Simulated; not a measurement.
# F6KYCs2, PBE: a self-consistent calculation at fixed positions

Program: an electronic-structure code (development build), plane waves with its own PAW datasets. The cell is strained, with displaced atoms. It was generated, and needn't be a real material.

## Input

Lengths are in Å, energies in eV and positions fractional. Keys for the starting density, mixing and convergence are left out.

```yaml
crystal:
  lattice:
    - [0.024561, 4.595237, 4.540001]
    - [4.635087, -0.029964, 4.594526]
    - [4.516888, 4.531563, 0.088235]
  atoms:
    - { symbol: F, position: [0.776826, 0.223873, 0.221048] }
    - { symbol: F, position: [0.224003, 0.778809, 0.221753] }
    - { symbol: F, position: [0.22654, 0.773225, 0.767239] }
    - { symbol: F, position: [0.777147, 0.225719, 0.779734] }
    - { symbol: F, position: [0.233456, 0.226628, 0.774127] }
    - { symbol: F, position: [0.776296, 0.771624, 0.225776] }
    - { symbol: K, position: [0.500408, 0.492468, 0.502552] }
    - { symbol: "Y", position: [0.003033, 0.000997, 0.992644] }
    - { symbol: Cs, position: [0.25086, 0.252141, 0.246228] }
    - { symbol: Cs, position: [0.750461, 0.747378, 0.755307] }
kpoints:
  mp_grid: { grid: [4, 4, 4], shift: [0.0, 0.0, 0.0] }
magnetization:
  spin_polarized: false
scf:
  occupations: { method: methfessel_paxton, width: 0.0422 }
  lower_state_search: "off"
hamiltonian:
  pseudopotentials: { kind: paw }
  xc: pbe
basis:
  ecutwfc: 420
```

## Result

- Free energy: -21593.8940 eV per cell, -2159.3894 eV per atom (its zero depends on the PAW datasets)
- Energy extrapolated to zero smearing: -21593.8940 eV per cell
- Valence electrons: 80
- k-points at the start of the run: 36
- Spin: not polarised

Electrons near each atom are the smooth valence density's integral over a sphere (radii in Å: F 0.96, K 1.40, Y 1.40, Cs 1.40). The spheres may overlap, only waves up to 11 Å⁻¹ are summed, and the values aren't ionic charges.

| Atom | Electrons |
|---|---|
| F 1 | 6.75 |
| F 2 | 6.75 |
| F 3 | 6.75 |
| F 4 | 6.76 |
| F 5 | 6.75 |
| F 6 | 6.75 |
| K 7 | 7.95 |
| Y 8 | 9.65 |
| Cs 9 | 6.70 |
| Cs 10 | 6.70 |

Long-wave Fourier components of the smooth valence density, as its integral over the cell times exp(-iG·r), in electrons:

| h k l | d, Å | Re | Im |
|---|---|---|---|
| 0 1 0 | 5.337 | 6.94 | -0.38 |
| 1 1 1 | 5.291 | 6.75 | -0.07 |
| 1 0 0 | 5.252 | 7.01 | -0.23 |
| 0 0 1 | 5.155 | 7.57 | 0.52 |
| 1 0 1 | 4.578 | 17.2 | 0.22 |
| 0 1 1 | 4.561 | 17.0 | -0.19 |
| 1 1 0 | 4.521 | 16.9 | 0.20 |
| 1 -1 0 | 3.265 | 7.91 | -0.71 |
| 1 2 1 | 3.263 | 7.61 | -0.25 |
| 2 1 1 | 3.229 | 7.64 | 1.26 |
| 0 1 -1 | 3.204 | 7.58 | -0.19 |
| 1 1 2 | 3.198 | 7.62 | -0.42 |
| 1 0 -1 | 3.162 | 7.19 | 0.57 |
| 0 2 1 | 2.787 | -1.49 | -0.50 |

This state isn't known to be the ground state.
